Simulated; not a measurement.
# Bi2V2O8, r2SCAN +U: a self-consistent calculation at fixed positions

Program: an electronic-structure code (development build), plane waves with its own PAW datasets. The cell is a slab in vacuum. It was generated, and needn't be a real material.

## Input

Lengths are in Å, energies in eV and positions fractional. Keys for the starting density, mixing and convergence are left out.

```yaml
crystal:
  lattice:
    - [10.039755, 0.0, 0.0]
    - [-0.837152, -6.832261, 0.0]
    - [0.0, 0.0, 10.558761]
  atoms:
    - { symbol: Bi, position: [0.345041, 0.12448, 0.146431] }
    - { symbol: Bi, position: [0.988314, 0.309814, 0.194045] }
    - { symbol: V, position: [0.064984, 0.810255, 0.043645] }
    - { symbol: V, position: [0.709549, 0.991395, 0.090903] }
    - { symbol: O, position: [0.23524, 0.851397, 0.066436] }
    - { symbol: O, position: [0.977971, 0.576709, 0.043742] }
    - { symbol: O, position: [0.513736, 0.970982, 0.065805] }
    - { symbol: O, position: [0.786068, 0.218329, 0.074234] }
    - { symbol: O, position: [0.35238, 0.516145, 0.185987] }
    - { symbol: O, position: [0.149104, 0.24124, 0.015139] }
    - { symbol: O, position: [0.001248, 0.956897, 0.155038] }
    - { symbol: O, position: [0.613213, 0.541574, 0.108259] }
kpoints:
  mp_grid: { grid: [2, 3, 1], shift: [0.0, 0.5, 0.0] }
magnetization:
  spin_polarized: false
scf:
  occupations: { method: methfessel_paxton, width: 0.0696 }
  lower_state_search: "off"
hamiltonian:
  pseudopotentials: { kind: paw }
  xc: r2scan
  hubbard:
    projectors: all-electron-ortho-atomic
    sites: [{ species: V, l: d, u_eff: 5.18 }]
basis:
  ecutwfc: 500
```

## Result

- Free energy: -35176.6247 eV per cell, -2931.3854 eV per atom (its zero depends on the PAW datasets)
- Energy extrapolated to zero smearing: -35176.6274 eV per cell
- Valence electrons: 104
- k-points at the start of the run: 4
- Spin: not polarised

Electrons near each atom are the smooth valence density's integral over a sphere (radii in Å: Bi 1.40, V 1.40, O 0.95). The spheres may overlap, only waves up to 11 Å⁻¹ are summed, and the values aren't ionic charges.

| Atom | Electrons |
|---|---|
| Bi 1 | 12.46 |
| Bi 2 | 12.39 |
| V 3 | 13.66 |
| V 4 | 12.54 |
| O 5 | 5.68 |
| O 6 | 5.65 |
| O 7 | 5.54 |
| O 8 | 5.70 |
| O 9 | 5.22 |
| O 10 | 5.33 |
| O 11 | 5.67 |
| O 12 | 5.17 |

Eigenvalues of the Hubbard occupation matrices (for one spin):

- V 3 3d: 0.19 0.24 0.33 0.36 0.44
- V 4 3d: 0.03 0.13 0.20 0.29 0.97

Long-wave Fourier components of the smooth valence density, as its integral over the cell times exp(-iG·r), in electrons:

| h k l | d, Å | Re | Im |
|---|---|---|---|
| 0 0 1 | 10.559 | 73.6 | -57.7 |
| 1 0 0 | 9.965 | 16.8 | -8.01 |
| 1 0 1 | 7.247 | 6.94 | -10.4 |
| 1 0 -1 | 7.247 | 16.1 | 2.90 |
| 0 1 0 | 6.832 | 19.3 | -8.98 |
| 1 -1 0 | 5.985 | -6.83 | -0.28 |
| 0 1 1 | 5.736 | 6.63 | -7.94 |
| 0 1 -1 | 5.736 | 29.0 | 8.64 |
| 1 1 0 | 5.340 | -2.76 | -0.04 |
| 0 0 2 | 5.279 | 18.0 | -65.2 |
| 1 -1 1 | 5.207 | -3.21 | -4.63 |
| 1 -1 -1 | 5.207 | -12.1 | -6.25 |
| 2 0 0 | 4.983 | 8.54 | -4.27 |
| 1 1 1 | 4.765 | -4.79 | 5.19 |

This state isn't known to be the ground state.
